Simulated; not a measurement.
# YCl6LiZn2, PBE: a self-consistent calculation at fixed positions

Program: an electronic-structure code (development build), plane waves with its own PAW datasets. The cell is a known structure type with other elements put in, at an estimated volume. It was generated, and needn't be a real material.

## Input

Lengths are in Å, energies in eV and positions fractional. Keys for the starting density, mixing and convergence are left out.

```yaml
crystal:
  lattice:
    - [0.0, 4.897484, 4.897484]
    - [4.897484, 0.0, 4.897484]
    - [4.897484, 4.897484, 0.0]
  atoms:
    - { symbol: "Y", position: [0.0, 0.0, 0.0] }
    - { symbol: Cl, position: [0.74954, 0.25046, 0.25046] }
    - { symbol: Cl, position: [0.25046, 0.74954, 0.25046] }
    - { symbol: Cl, position: [0.25046, 0.74954, 0.74954] }
    - { symbol: Cl, position: [0.74954, 0.25046, 0.74954] }
    - { symbol: Cl, position: [0.25046, 0.25046, 0.74954] }
    - { symbol: Cl, position: [0.74954, 0.74954, 0.25046] }
    - { symbol: Li, position: [0.5, 0.5, 0.5] }
    - { symbol: Zn, position: [0.25, 0.25, 0.25] }
    - { symbol: Zn, position: [0.75, 0.75, 0.75] }
kpoints:
  mp_grid: { grid: [3, 3, 3], shift: [0.0, 0.0, 0.0] }
magnetization:
  spin_polarized: false
scf:
  occupations: { method: fermi_dirac, width: 0.0454 }
  lower_state_search: "off"
hamiltonian:
  pseudopotentials: { kind: paw }
  xc: pbe
basis:
  ecutwfc: 420
```

## Result

- Free energy: -17179.3070 eV per cell, -1717.9307 eV per atom (its zero depends on the PAW datasets)
- Energy extrapolated to zero smearing: -17179.2946 eV per cell
- Valence electrons: 80
- k-points at the start of the run: 4
- Spin: not polarised

Electrons near each atom are the smooth valence density's integral over a sphere (radii in Å: Y 1.40, Cl 1.28, Li 1.40, Zn 1.40). The spheres may overlap, only waves up to 11 Å⁻¹ are summed, and the values aren't ionic charges.

| Atom | Electrons |
|---|---|
| Y 1 | 9.24 |
| Cl 2 | 6.27 |
| Cl 3 | 6.27 |
| Cl 4 | 6.27 |
| Cl 5 | 6.27 |
| Cl 6 | 6.27 |
| Cl 7 | 6.27 |
| Li 8 | 2.88 |
| Zn 9 | 10.54 |
| Zn 10 | 10.54 |

Long-wave Fourier components of the smooth valence density, as its integral over the cell times exp(-iG·r), in electrons:

| h k l | d, Å | Re | Im |
|---|---|---|---|
| 0 0 1 | 5.655 | 5.96 | 0.00 |
| 0 1 0 | 5.655 | 5.96 | 0.00 |
| 1 0 0 | 5.655 | 5.96 | 0.00 |
| 1 1 1 | 5.655 | 5.96 | 0.00 |
| 0 1 1 | 4.897 | 0.90 | 0.00 |
| 1 0 1 | 4.897 | 0.90 | 0.00 |
| 1 1 0 | 4.897 | 0.90 | 0.00 |
| 0 1 -1 | 3.463 | 17.4 | 0.00 |
| 1 0 -1 | 3.463 | 17.4 | 0.00 |
| 1 1 2 | 3.463 | 17.4 | 0.00 |
| 1 2 1 | 3.463 | 17.4 | 0.00 |
| 1 -1 0 | 3.463 | 17.4 | 0.00 |
| 2 1 1 | 3.463 | 17.4 | 0.00 |
| 0 1 2 | 2.953 | 3.37 | 0.00 |

This state isn't known to be the ground state.
